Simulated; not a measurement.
# K2Nb2Se8Ag4, r2SCAN: a self-consistent calculation at fixed positions

Program: an electronic-structure code (development build), plane waves with its own PAW datasets. The cell is strained, with displaced atoms. It was generated, and needn't be a real material.

## Input

Lengths are in Å, energies in eV and positions fractional. Keys for the starting density, mixing and convergence are left out.

```yaml
crystal:
  lattice:
    - [-7.778104, 0.072309, -0.015614]
    - [0.011483, -0.108685, 5.518123]
    - [-0.083107, 9.358206, 2.577484]
  atoms:
    - { symbol: K, position: [0.736775, 0.469459, 0.358504] }
    - { symbol: K, position: [0.220033, 0.74063, 0.639635] }
    - { symbol: Nb, position: [0.743705, 0.058528, 0.771151] }
    - { symbol: Nb, position: [0.2594, 0.776071, 0.210409] }
    - { symbol: Se, position: [0.71117, 0.623045, 0.993589] }
    - { symbol: Se, position: [0.245103, 0.645914, 0.963614] }
    - { symbol: Ag, position: [0.76937, 0.493662, 0.765837] }
    - { symbol: Ag, position: [0.268337, 0.296672, 0.183822] }
    - { symbol: Se, position: [0.01532, 0.250987, 0.782201] }
    - { symbol: Se, position: [0.998142, 0.077873, 0.232324] }
    - { symbol: Se, position: [0.484538, 0.253088, 0.798225] }
    - { symbol: Se, position: [0.512411, 0.026186, 0.271158] }
    - { symbol: Ag, position: [0.995224, 0.96272, 0.015804] }
    - { symbol: Ag, position: [0.510705, 0.8921, 0.990656] }
    - { symbol: Se, position: [0.794843, 0.842426, 0.578013] }
    - { symbol: Se, position: [0.252979, 0.431632, 0.425604] }
kpoints:
  mp_grid: { grid: [3, 4, 2], shift: [0.0, 0.0, 0.0] }
magnetization:
  spin_polarized: false
scf:
  occupations: { method: fermi_dirac }
  lower_state_search: "off"
hamiltonian:
  pseudopotentials: { kind: paw }
  xc: r2scan
basis:
  ecutwfc: 500
```

## Result

- Free energy: -86458.8716 eV per cell, -5403.6795 eV per atom (its zero depends on the PAW datasets)
- Energy extrapolated to zero smearing: -86458.8695 eV per cell
- Valence electrons: 248
- k-points at the start of the run: 14
- Spin: not polarised

Electrons near each atom are the smooth valence density's integral over a sphere (radii in Å: K 1.40, Nb 1.40, Se 1.40, Ag 1.40). The spheres may overlap, only waves up to 11 Å⁻¹ are summed, and the values aren't ionic charges.

| Atom | Electrons |
|---|---|
| K 1 | 7.80 |
| K 2 | 7.84 |
| Nb 3 | 11.65 |
| Nb 4 | 11.30 |
| Se 5 | 15.36 |
| Se 6 | 15.13 |
| Ag 7 | 18.68 |
| Ag 8 | 18.44 |
| Se 9 | 15.41 |
| Se 10 | 15.21 |
| Se 11 | 15.35 |
| Se 12 | 15.07 |
| Ag 13 | 18.30 |
| Ag 14 | 18.63 |
| Se 15 | 15.24 |
| Se 16 | 15.10 |

Long-wave Fourier components of the smooth valence density, as its integral over the cell times exp(-iG·r), in electrons:

| h k l | d, Å | Re | Im |
|---|---|---|---|
| 0 0 1 | 9.406 | 49.6 | 4.51 |
| 1 0 0 | 7.777 | 0.64 | -0.71 |
| 1 0 1 | 6.049 | -53.7 | 0.29 |
| 1 0 -1 | 5.940 | 42.4 | -10.0 |
| 0 1 0 | 5.349 | 13.7 | -0.20 |
| 0 1 1 | 5.237 | 17.2 | -5.24 |
| 0 0 2 | 4.703 | -23.7 | 8.28 |
| 1 -1 0 | 4.425 | 16.6 | 16.9 |
| 1 1 0 | 4.389 | -6.91 | 4.28 |
| 1 1 1 | 4.348 | 13.6 | -16.6 |
| 1 -1 -1 | 4.340 | -10.2 | 10.6 |
| 0 1 -1 | 4.223 | 15.9 | 31.2 |
| 0 1 2 | 4.064 | 14.4 | 44.4 |
| 1 0 2 | 4.058 | -8.71 | -19.1 |

This state isn't known to be the ground state.
